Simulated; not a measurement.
# CaGe2, PBEsol: a self-consistent calculation at fixed positions

Program: an electronic-structure code (development build), plane waves with its own PAW datasets. The cell is a known structure type with other elements put in, at an estimated volume. It was generated, and needn't be a real material.

## Input

Lengths are in Å, energies in eV and positions fractional. Keys for the starting density, mixing and convergence are left out.

```yaml
crystal:
  lattice:
    - [3.91136, 0.0, 0.0]
    - [-1.95568, 3.38734, 0.0]
    - [0.0, 0.0, 5.282876]
  atoms:
    - { symbol: Ca, position: [0.0, 0.0, 0.0] }
    - { symbol: Ge, position: [0.3333, 0.6667, 0.4] }
    - { symbol: Ge, position: [0.6667, 0.3333, 0.6] }
kpoints:
  mp_grid: { grid: [5, 5, 4], shift: [0.0, 0.0, 0.5] }
magnetization:
  spin_polarized: false
scf:
  occupations: { method: fermi_dirac, width: 0.0153 }
  lower_state_search: "off"
hamiltonian:
  pseudopotentials: { kind: paw }
  xc: pbesol
basis:
  ecutwfc: 420
```

## Result

- Free energy: -10302.1073 eV per cell, -3434.0358 eV per atom (its zero depends on the PAW datasets)
- Energy extrapolated to zero smearing: -10302.1073 eV per cell
- Valence electrons: 38
- k-points at the start of the run: 30
- Spin: not polarised

Electrons near each atom are the smooth valence density's integral over a sphere (radii in Å: Ca 1.40, Ge 1.40). The spheres may overlap, only waves up to 11 Å⁻¹ are summed, and the values aren't ionic charges.

| Atom | Electrons |
|---|---|
| Ca 1 | 8.47 |
| Ge 2 | 13.08 |
| Ge 3 | 13.08 |

Long-wave Fourier components of the smooth valence density, as its integral over the cell times exp(-iG·r), in electrons:

| h k l | d, Å | Re | Im |
|---|---|---|---|
| 0 0 1 | 5.283 | -11.8 | 0.00 |
| 0 1 0 | 3.387 | -4.28 | 0.00 |
| 1 0 0 | 3.387 | -4.28 | 0.00 |
| 1 -1 0 | 3.387 | -4.30 | 0.00 |
| 0 1 1 | 2.852 | 22.6 | 0.00 |
| 0 1 -1 | 2.852 | 3.29 | 0.00 |
| 1 0 1 | 2.852 | 3.29 | 0.00 |
| 1 0 -1 | 2.852 | 22.6 | 0.00 |
| 1 -1 1 | 2.852 | 22.6 | 0.00 |
| 1 -1 -1 | 2.852 | 3.30 | 0.00 |
| 0 0 2 | 2.641 | 10.4 | 0.00 |
| 0 1 2 | 2.083 | -10.7 | 0.00 |
| 0 1 -2 | 2.083 | 13.9 | 0.00 |
| 1 0 2 | 2.083 | 13.9 | 0.00 |

This state isn't known to be the ground state.
